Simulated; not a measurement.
# H2C, PBE: a self-consistent calculation at fixed positions

Program: an electronic-structure code (development build), plane waves with its own PAW datasets. The cell is a known structure type with other elements put in, then strained and with its atoms displaced. It was generated, and needn't be a real material.

## Input

Lengths are in Å, energies in eV and positions fractional. Keys for the starting density, mixing and convergence are left out.

```yaml
crystal:
  lattice:
    - [0.027833, 2.001139, 2.0117]
    - [2.057494, 0.026123, 2.01341]
    - [2.084093, 2.029449, -0.000476]
  atoms:
    - { symbol: H, position: [0.164883, 0.213084, 0.309859] }
    - { symbol: H, position: [0.732905, 0.693554, 0.741444] }
    - { symbol: C, position: [0.962644, 0.007428, 0.042274] }
kpoints:
  mp_grid: { grid: [8, 8, 7], shift: [0.0, 0.5, 0.0] }
magnetization:
  spin_polarized: false
scf:
  occupations: { method: fermi_dirac }
  lower_state_search: "off"
hamiltonian:
  pseudopotentials: { kind: paw }
  xc: pbe
basis:
  ecutwfc: 420
```

## Result

- Free energy: -276.9541 eV per cell, -92.3180 eV per atom (its zero depends on the PAW datasets)
- Energy extrapolated to zero smearing: -276.9378 eV per cell
- Valence electrons: 6
- k-points at the start of the run: 224
- Spin: not polarised

Electrons near each atom are the smooth valence density's integral over a sphere (radii in Å: H 0.66, C 1.06). The spheres may overlap, only waves up to 11 Å⁻¹ are summed, and the values aren't ionic charges.

| Atom | Electrons |
|---|---|
| H 1 | 0.54 |
| H 2 | 0.55 |
| C 3 | 3.32 |

Long-wave Fourier components of the smooth valence density, as the integral over the cell of the density times exp(-iG·r), in electrons:

| h k l | d, Å | Re | Im |
|---|---|---|---|
| 0 0 1 | 2.358 | 1.30 | -0.37 |
| 1 1 1 | 2.357 | 1.58 | -0.09 |
| 0 1 0 | 2.317 | 1.44 | -0.08 |
| 1 0 0 | 2.314 | 1.65 | 0.41 |
| 0 1 1 | 2.056 | 0.41 | -0.48 |
| 1 1 0 | 2.013 | 0.54 | -0.21 |
| 1 0 1 | 2.002 | 0.40 | -0.15 |
| 1 1 2 | 1.454 | 0.63 | 0.03 |
| 1 2 1 | 1.439 | 0.55 | 0.23 |
| 1 0 -1 | 1.438 | 0.58 | 0.31 |
| 0 1 -1 | 1.420 | 0.57 | 0.22 |
| 2 1 1 | 1.419 | 0.56 | 0.31 |
| 1 -1 0 | 1.415 | 0.64 | 0.08 |
| 1 2 2 | 1.244 | 0.06 | -0.08 |

This state isn't known to be the ground state.
